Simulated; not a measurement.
# Cl6TiCd, r2SCAN: a self-consistent calculation at fixed positions

Program: an electronic-structure code (development build), plane waves with its own PAW datasets. The cell is a crystal's, with a point defect. It was generated, and needn't be a real material.

## Input

Lengths are in Å, energies in eV and positions fractional. Keys for the starting density, mixing and convergence are left out.

```yaml
crystal:
  lattice:
    - [6.801925, 0.000577, 0.000744]
    - [-3.400463, 5.883077, 0.001248]
    - [-3.40014, 1.962484, 5.991397]
  atoms:
    - { symbol: Cl, position: [0.424141, 0.976716, 0.208828] }
    - { symbol: Cl, position: [0.026481, 0.192496, 0.233824] }
    - { symbol: Cl, position: [0.767428, 0.612613, 0.24174] }
    - { symbol: Ti, position: [0.597943, 0.060841, 0.752442] }
    - { symbol: Cl, position: [0.928852, 0.707472, 0.797865] }
    - { symbol: Cl, position: [0.177862, 0.321017, 0.802168] }
    - { symbol: Cd, position: [0.021783, 0.973248, 0.033862] }
    - { symbol: Cl, position: [0.497345, 0.499325, 0.493549] }
kpoints:
  mp_grid: { grid: [3, 3, 3], shift: [0.0, 0.0, 0.5] }
magnetization:
  spin_polarized: false
scf:
  occupations: { method: fermi_dirac, width: 0.0268 }
  lower_state_search: "off"
hamiltonian:
  pseudopotentials: { kind: paw }
  xc: r2scan
basis:
  ecutwfc: 500
```

## Result

- Free energy: -17274.2021 eV per cell, -2159.2753 eV per atom (its zero depends on the PAW datasets)
- Energy extrapolated to zero smearing: -17274.1902 eV per cell
- Valence electrons: 74
- k-points at the start of the run: 14
- Spin: not polarised

Electrons near each atom are the smooth valence density's integral over a sphere (radii in Å: Cl 1.28, Ti 1.40, Cd 1.40). The spheres may overlap, only waves up to 11 Å⁻¹ are summed, and the values aren't ionic charges.

| Atom | Electrons |
|---|---|
| Cl 1 | 6.17 |
| Cl 2 | 6.10 |
| Cl 3 | 6.11 |
| Ti 4 | 10.06 |
| Cl 5 | 6.07 |
| Cl 6 | 6.23 |
| Cd 7 | 19.02 |
| Cl 8 | 5.96 |

Long-wave Fourier components of the smooth valence density, as its integral over the cell times exp(-iG·r), in electrons:

| h k l | d, Å | Re | Im |
|---|---|---|---|
| 0 0 1 | 5.991 | 17.8 | -0.53 |
| 1 0 0 | 5.597 | 12.8 | 2.62 |
| 1 -1 -1 | 5.596 | 14.6 | 3.91 |
| 0 1 0 | 5.590 | 19.6 | -1.29 |
| 1 -1 0 | 4.925 | 17.6 | -5.52 |
| 1 0 -1 | 4.925 | 24.4 | 1.63 |
| 0 1 1 | 4.924 | 24.8 | 1.14 |
| 1 0 1 | 3.573 | 18.1 | -7.55 |
| 1 -1 -2 | 3.572 | 23.0 | -1.48 |
| 0 1 -1 | 3.570 | 16.0 | 3.07 |
| 2 -1 -1 | 3.401 | 3.66 | -5.62 |
| 1 1 0 | 3.398 | 2.08 | 1.11 |
| 1 -2 -1 | 3.398 | 10.4 | 1.65 |
| 0 1 2 | 3.068 | 3.02 | -3.62 |

This state isn't known to be the ground state.
